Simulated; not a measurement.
# Te3GaNaS2, r2SCAN: a self-consistent calculation at fixed positions

Program: an electronic-structure code (development build), plane waves with its own PAW datasets. The cell is a stack of two films. It was generated, and needn't be a real material.

## Input

Lengths are in Å, energies in eV and positions fractional. Keys for the starting density, mixing and convergence are left out.

```yaml
crystal:
  lattice:
    - [3.566092, 0.088555, 0.002283]
    - [1.706353, -3.248161, 0.035415]
    - [0.009926, -0.172057, 15.995562]
  atoms:
    - { symbol: Te, position: [0.734603, 0.648414, 0.091204] }
    - { symbol: Te, position: [0.103368, 0.973177, 0.280089] }
    - { symbol: Te, position: [0.419576, 0.296049, 0.463734] }
    - { symbol: Ga, position: [0.239711, 0.516043, 0.726166] }
    - { symbol: Na, position: [0.570464, 0.857131, 0.935066] }
    - { symbol: S, position: [0.585919, 0.796332, 0.641173] }
    - { symbol: S, position: [0.92087, 0.154701, 0.8145] }
kpoints:
  mp_grid: { grid: [6, 6, 2], shift: [0.5, 0.0, 0.5] }
magnetization:
  spin_polarized: false
scf:
  occupations: { method: fermi_dirac }
  lower_state_search: "off"
hamiltonian:
  pseudopotentials: { kind: paw }
  xc: r2scan
basis:
  ecutwfc: 500
```

## Result

- Free energy: -28075.6654 eV per cell, -4010.8093 eV per atom (its zero depends on the PAW datasets)
- Energy extrapolated to zero smearing: -28075.6013 eV per cell
- Valence electrons: 82
- k-points at the start of the run: 36
- Spin: not polarised

Electrons near each atom are the smooth valence density's integral over a sphere (radii in Å: Te 1.40, Ga 1.40, Na 1.40, S 1.32). The spheres may overlap, only waves up to 11 Å⁻¹ are summed, and the values aren't ionic charges.

| Atom | Electrons |
|---|---|
| Te 1 | 13.94 |
| Te 2 | 13.78 |
| Te 3 | 13.75 |
| Ga 4 | 11.92 |
| Na 5 | 8.38 |
| S 6 | 5.26 |
| S 7 | 5.36 |

Long-wave Fourier components of the smooth valence density, as its integral over the cell times exp(-iG·r), in electrons:

| h k l | d, Å | Re | Im |
|---|---|---|---|
| 0 0 1 | 15.993 | -0.21 | -1.33 |
| 0 0 2 | 7.996 | -5.08 | -0.35 |
| 0 0 3 | 5.331 | 2.25 | -12.4 |
| 0 0 4 | 3.998 | 12.0 | 3.24 |
| 0 1 0 | 3.289 | -1.49 | 6.92 |
| 0 1 1 | 3.235 | 2.25 | 6.65 |
| 0 1 -1 | 3.208 | 0.58 | 28.5 |
| 0 0 5 | 3.199 | -27.4 | -8.69 |
| 1 0 0 | 3.198 | -7.17 | -4.20 |
| 1 0 -1 | 3.141 | -1.24 | 24.0 |
| 1 0 1 | 3.131 | 6.78 | 10.9 |
| 1 1 0 | 3.072 | -6.02 | 1.42 |
| 0 1 2 | 3.065 | 7.89 | 10.9 |
| 1 1 1 | 3.023 | -19.7 | -22.1 |

This state isn't known to be the ground state.
